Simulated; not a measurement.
# Si2NdNi2, r2SCAN +U: a self-consistent calculation at fixed positions

Program: an electronic-structure code (development build), plane waves with its own PAW datasets. The cell matches entry 1526937 of the Crystallography Open Database, at 1.013 times its volume per atom.

## Input

Lengths are in Å, energies in eV and positions fractional. Keys for the starting density, mixing and convergence are left out.

```yaml
crystal:
  lattice:
    - [-2.0228006, 2.0228006, 4.82248117]
    - [2.0228006, -2.0228006, 4.82248117]
    - [2.0228006, 2.0228006, -4.82248117]
  atoms:
    - { symbol: Si, position: [0.372, 0.372, 0.0] }
    - { symbol: Si, position: [0.628, 0.628, 0.0] }
    - { symbol: Nd, position: [0.0, 0.0, 0.0], spin: 3.0 }
    - { symbol: Ni, position: [0.25, 0.75, 0.5], spin: -2.0 }
    - { symbol: Ni, position: [0.75, 0.25, 0.5], spin: 2.0 }
kpoints:
  mp_grid: { grid: [5, 5, 6], shift: [0.5, 0.5, 0.0] }
magnetization:
  spin_polarized: true
scf:
  occupations: { method: fermi_dirac }
hamiltonian:
  pseudopotentials: { kind: paw }
  xc: r2scan
  hubbard:
    projectors: all-electron-ortho-atomic
    sites:
      - { species: Nd, l: f, u_eff: 2.7 }
      - { species: Ni, l: d, u_eff: 4.12 }
basis:
  ecutwfc: 500
```

## Result

- Free energy: -20314.0584 eV per cell, -4062.8117 eV per atom (its zero depends on the PAW datasets)
- Energy extrapolated to zero smearing: -20314.0377 eV per cell
- Valence electrons: 58
- k-points at the start of the run: 48
- Spin: collinear
- Total spin moment of the cell: about 4.6 μB

Electrons near each atom are the smooth valence density's integral over a sphere (radii in Å: Si 1.40, Nd 1.40, Ni 1.38). The spheres may overlap, only waves up to 11 Å⁻¹ are summed, and the values aren't ionic charges. The spin moments are the program's own, from other spheres that don't overlap.

| Atom | Electrons | Spin moment, μB |
|---|---|---|
| Si 1 | 3.63 | 0.00 |
| Si 2 | 3.63 | 0.00 |
| Nd 3 | 11.49 | 3.08 |
| Ni 4 | 17.90 | 0.74 |
| Ni 5 | 17.90 | 0.74 |

Long-wave Fourier components of the smooth valence density, as its integral over the cell times exp(-iG·r), in electrons:

| h k l | d, Å | Re | Im |
|---|---|---|---|
| 1 1 -1 | 4.822 | -22.2 | 0.00 |
| 0 1 0 | 3.731 | 5.77 | 0.00 |
| 0 1 -1 | 3.731 | 5.77 | 0.00 |
| 1 0 0 | 3.731 | 5.77 | 0.00 |
| 1 0 -1 | 3.731 | 5.77 | 0.00 |
| 0 0 1 | 2.861 | -18.8 | 0.00 |
| 1 -1 0 | 2.861 | -18.8 | 0.00 |
| 1 2 -2 | 2.517 | 5.83 | 0.00 |
| 1 2 -1 | 2.517 | 5.83 | 0.00 |
| 2 1 -2 | 2.517 | 5.83 | 0.00 |
| 2 1 -1 | 2.517 | 5.83 | 0.00 |
| 0 2 -1 | 2.460 | 29.2 | 0.00 |
| 1 1 0 | 2.460 | 29.2 | 0.00 |
| 1 1 -2 | 2.460 | 29.2 | 0.00 |

This state isn't known to be the ground state. An open f shell has many self-consistent states, and a run often ends in a higher one.
